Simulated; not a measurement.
# Cu4S8Yb4, PBE: a self-consistent calculation at fixed positions

Program: an electronic-structure code (development build), plane waves with its own PAW datasets. The cell is strained, with displaced atoms. It was generated, and needn't be a real material.

## Input

Lengths are in Å, energies in eV and positions fractional. Keys for the starting density, mixing and convergence are left out.

```yaml
crystal:
  lattice:
    - [13.510547, 0.009201, -0.100187]
    - [0.002734, 3.975478, -0.011365]
    - [-0.047401, -0.018092, 6.36002]
  atoms:
    - { symbol: Cu, position: [0.441999, 0.263528, 0.415499] }
    - { symbol: Cu, position: [0.053922, 0.756995, 0.889573] }
    - { symbol: Cu, position: [0.945695, 0.233632, 0.093698] }
    - { symbol: Cu, position: [0.54405, 0.725449, 0.62337] }
    - { symbol: S, position: [0.290627, 0.263938, 0.20928] }
    - { symbol: S, position: [0.213232, 0.749388, 0.743821] }
    - { symbol: S, position: [0.7987, 0.277766, 0.289983] }
    - { symbol: S, position: [0.717937, 0.756626, 0.747954] }
    - { symbol: Yb, position: [0.130776, 0.211956, 0.491291] }
    - { symbol: Yb, position: [0.363565, 0.763809, 0.978312] }
    - { symbol: Yb, position: [0.640756, 0.220258, 0.019477] }
    - { symbol: Yb, position: [0.866055, 0.724004, 0.489917] }
    - { symbol: S, position: [0.466845, 0.238627, 0.779582] }
    - { symbol: S, position: [0.034518, 0.73574, 0.268541] }
    - { symbol: S, position: [0.969983, 0.271028, 0.756487] }
    - { symbol: S, position: [0.548836, 0.737258, 0.254268] }
kpoints:
  mp_grid: { grid: [2, 5, 3], shift: [0.5, 0.0, 0.0] }
magnetization:
  spin_polarized: false
scf:
  occupations: { method: fermi_dirac }
  lower_state_search: "off"
hamiltonian:
  pseudopotentials: { kind: paw }
  xc: pbe
basis:
  ecutwfc: 420
```

## Result

- Free energy: -88914.9192 eV per cell, -5557.1825 eV per atom (its zero depends on the PAW datasets)
- Energy extrapolated to zero smearing: -88914.5048 eV per cell
- Valence electrons: 220
- k-points at the start of the run: 15
- Spin: not polarised

Electrons near each atom are the smooth valence density's integral over a sphere (radii in Å: Cu 1.40, S 1.32, Yb 1.40). The spheres may overlap, only waves up to 11 Å⁻¹ are summed, and the values aren't ionic charges.

| Atom | Electrons |
|---|---|
| Cu 1 | 18.36 |
| Cu 2 | 18.48 |
| Cu 3 | 18.57 |
| Cu 4 | 18.47 |
| S 5 | 5.37 |
| S 6 | 5.43 |
| S 7 | 5.53 |
| S 8 | 5.34 |
| Yb 9 | 21.99 |
| Yb 10 | 22.10 |
| Yb 11 | 21.96 |
| Yb 12 | 22.18 |
| S 13 | 5.46 |
| S 14 | 5.44 |
| S 15 | 5.48 |
| S 16 | 5.34 |

Long-wave Fourier components of the smooth valence density, as its integral over the cell times exp(-iG·r), in electrons:

| h k l | d, Å | Re | Im |
|---|---|---|---|
| 1 0 0 | 13.509 | 1.78 | -0.44 |
| 2 0 0 | 6.755 | 44.9 | 2.73 |
| 0 0 1 | 6.359 | 0.29 | 2.93 |
| 1 0 -1 | 5.787 | -9.85 | 4.19 |
| 1 0 1 | 5.721 | 0.52 | -3.94 |
| 2 0 -1 | 4.665 | -22.9 | -6.42 |
| 2 0 1 | 4.596 | 17.4 | 3.00 |
| 3 0 0 | 4.503 | 1.30 | -3.88 |
| 0 1 0 | 3.975 | 3.29 | 0.60 |
| 1 1 0 | 3.815 | 4.00 | -5.00 |
| 1 -1 0 | 3.812 | 1.27 | -3.40 |
| 3 0 -1 | 3.701 | 83.2 | 6.86 |
| 3 0 1 | 3.650 | 92.0 | 3.71 |
| 2 1 0 | 3.428 | -21.5 | -7.16 |

This state isn't known to be the ground state.
